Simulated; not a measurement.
# O2Na5SNi, PBE: a self-consistent calculation at fixed positions

Program: an electronic-structure code (development build), plane waves with its own PAW datasets. The cell is disordered. It was generated, and needn't be a real material.

## Input

Lengths are in Å, energies in eV and positions fractional. Keys for the starting density, mixing and convergence are left out.

```yaml
crystal:
  lattice:
    - [6.398702, -0.095919, 0.529809]
    - [0.161714, 5.279315, 0.493304]
    - [0.116175, -0.031702, 5.221319]
  atoms:
    - { symbol: O, position: [0.671517, 0.717127, 0.861333] }
    - { symbol: O, position: [0.251113, 0.459685, 0.74406] }
    - { symbol: Na, position: [0.125168, 0.408927, 0.331325] }
    - { symbol: Na, position: [0.458668, 0.808954, 0.344861] }
    - { symbol: Na, position: [0.150507, 0.999365, 0.960078] }
    - { symbol: Na, position: [0.563762, 0.208849, 0.698672] }
    - { symbol: S, position: [0.957337, 0.547048, 0.894115] }
    - { symbol: Na, position: [0.92884, 0.895141, 0.499498] }
    - { symbol: Ni, position: [0.731052, 0.235946, 0.165641] }
kpoints:
  mp_grid: { grid: [3, 4, 4], shift: [0.5, 0.0, 0.5] }
magnetization:
  spin_polarized: false
scf:
  occupations: { method: fermi_dirac }
  lower_state_search: "off"
hamiltonian:
  pseudopotentials: { kind: paw }
  xc: pbe
basis:
  ecutwfc: 420
```

## Result

- Free energy: -15305.2138 eV per cell, -1700.5793 eV per atom (its zero depends on the PAW datasets)
- Energy extrapolated to zero smearing: -15305.1054 eV per cell
- Valence electrons: 81
- k-points at the start of the run: 24
- Spin: not polarised

Electrons near each atom are the smooth valence density's integral over a sphere (radii in Å: O 0.95, Na 1.40, S 1.32, Ni 1.38). The spheres may overlap, only waves up to 11 Å⁻¹ are summed, and the values aren't ionic charges.

| Atom | Electrons |
|---|---|
| O 1 | 5.41 |
| O 2 | 5.47 |
| Na 3 | 8.34 |
| Na 4 | 8.24 |
| Na 5 | 8.29 |
| Na 6 | 8.30 |
| S 7 | 5.28 |
| Na 8 | 8.37 |
| Ni 9 | 17.21 |

Long-wave Fourier components of the smooth valence density, as its integral over the cell times exp(-iG·r), in electrons:

| h k l | d, Å | Re | Im |
|---|---|---|---|
| 1 0 0 | 6.385 | 2.49 | 9.69 |
| 0 1 0 | 5.284 | 2.82 | -10.6 |
| 0 0 1 | 5.175 | 4.21 | -5.37 |
| 1 0 1 | 4.240 | 8.65 | 3.19 |
| 1 1 0 | 4.099 | 6.55 | 7.32 |
| 1 -1 0 | 4.043 | -11.0 | 4.04 |
| 0 1 1 | 3.866 | -7.72 | -9.95 |
| 1 0 -1 | 3.832 | -5.43 | 7.48 |
| 0 1 -1 | 3.548 | 7.06 | -5.01 |
| 1 1 1 | 3.443 | -2.76 | -20.9 |
| 2 0 0 | 3.193 | -5.55 | -15.0 |
| 1 -1 -1 | 3.186 | -16.5 | -26.1 |
| 1 -1 1 | 3.186 | 7.26 | 7.64 |
| 1 1 -1 | 3.024 | 15.7 | -2.12 |

This state isn't known to be the ground state.
